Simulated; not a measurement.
# Cu2BeHo, PBE: a self-consistent calculation at fixed positions

Program: an electronic-structure code (development build), plane waves with its own PAW datasets. The cell is a known structure type with other elements put in, then strained and with its atoms displaced. It was generated, and needn't be a real material.

## Input

Lengths are in Å, energies in eV and positions fractional. Keys for the starting density, mixing and convergence are left out.

```yaml
crystal:
  lattice:
    - [0.011885, 3.107985, 3.110528]
    - [3.098686, 0.008773, 3.11364]
    - [3.098721, 3.111131, 0.008739]
  atoms:
    - { symbol: Cu, position: [0.250056, 0.229482, 0.280815] }
    - { symbol: Cu, position: [0.743209, 0.779369, 0.757658] }
    - { symbol: Be, position: [0.955747, 0.014541, 0.03125] }
    - { symbol: Ho, position: [0.475552, 0.486184, 0.494671] }
kpoints:
  mp_grid: { grid: [5, 5, 5], shift: [0.5, 0.5, 0.5] }
magnetization:
  spin_polarized: true
scf:
  occupations: { method: fermi_dirac }
hamiltonian:
  pseudopotentials: { kind: paw }
  xc: pbe
basis:
  ecutwfc: 420
```

## Result

- Free energy: -24661.7220 eV per cell, -6165.4305 eV per atom (its zero depends on the PAW datasets)
- Energy extrapolated to zero smearing: -24661.6480 eV per cell
- Valence electrons: 61
- k-points at the start of the run: 63
- Spin: collinear
- Total spin moment of the cell: about 3.8 μB

Electrons near each atom are the smooth valence density's integral over a sphere (radii in Å: Cu 1.40, Be 1.31, Ho 1.40). The spheres may overlap, only waves up to 11 Å⁻¹ are summed, and the values aren't ionic charges. The spin moments are the program's own, from other spheres that don't overlap.

| Atom | Electrons | Spin moment, μB |
|---|---|---|
| Cu 1 | 18.69 | 0.01 |
| Cu 2 | 18.70 | 0.01 |
| Be 3 | 1.61 | 0.00 |
| Ho 4 | 19.16 | 3.73 |

Long-wave Fourier components of the smooth valence density, as its integral over the cell times exp(-iG·r), in electrons:

| h k l | d, Å | Re | Im |
|---|---|---|---|
| 1 1 1 | 3.593 | -15.6 | -3.85 |
| 0 0 1 | 3.580 | -16.5 | -0.40 |
| 0 1 0 | 3.579 | -9.26 | -1.53 |
| 1 0 0 | 3.575 | -14.7 | -2.08 |
| 1 1 0 | 3.108 | -15.3 | 3.62 |
| 1 0 1 | 3.105 | -15.1 | 5.57 |
| 0 1 1 | 3.093 | -14.9 | 5.83 |
| 2 1 1 | 2.199 | 33.6 | 1.72 |
| 1 2 1 | 2.196 | 33.2 | -0.05 |
| 1 1 2 | 2.196 | 33.4 | -2.87 |
| 0 1 -1 | 2.195 | 33.9 | 2.76 |
| 1 0 -1 | 2.188 | 34.2 | 4.69 |
| 1 -1 0 | 2.187 | 34.1 | 1.89 |
| 2 2 1 | 1.877 | -3.32 | -4.78 |

This state isn't known to be the ground state. An open f shell has many self-consistent states, and a run often ends in a higher one.
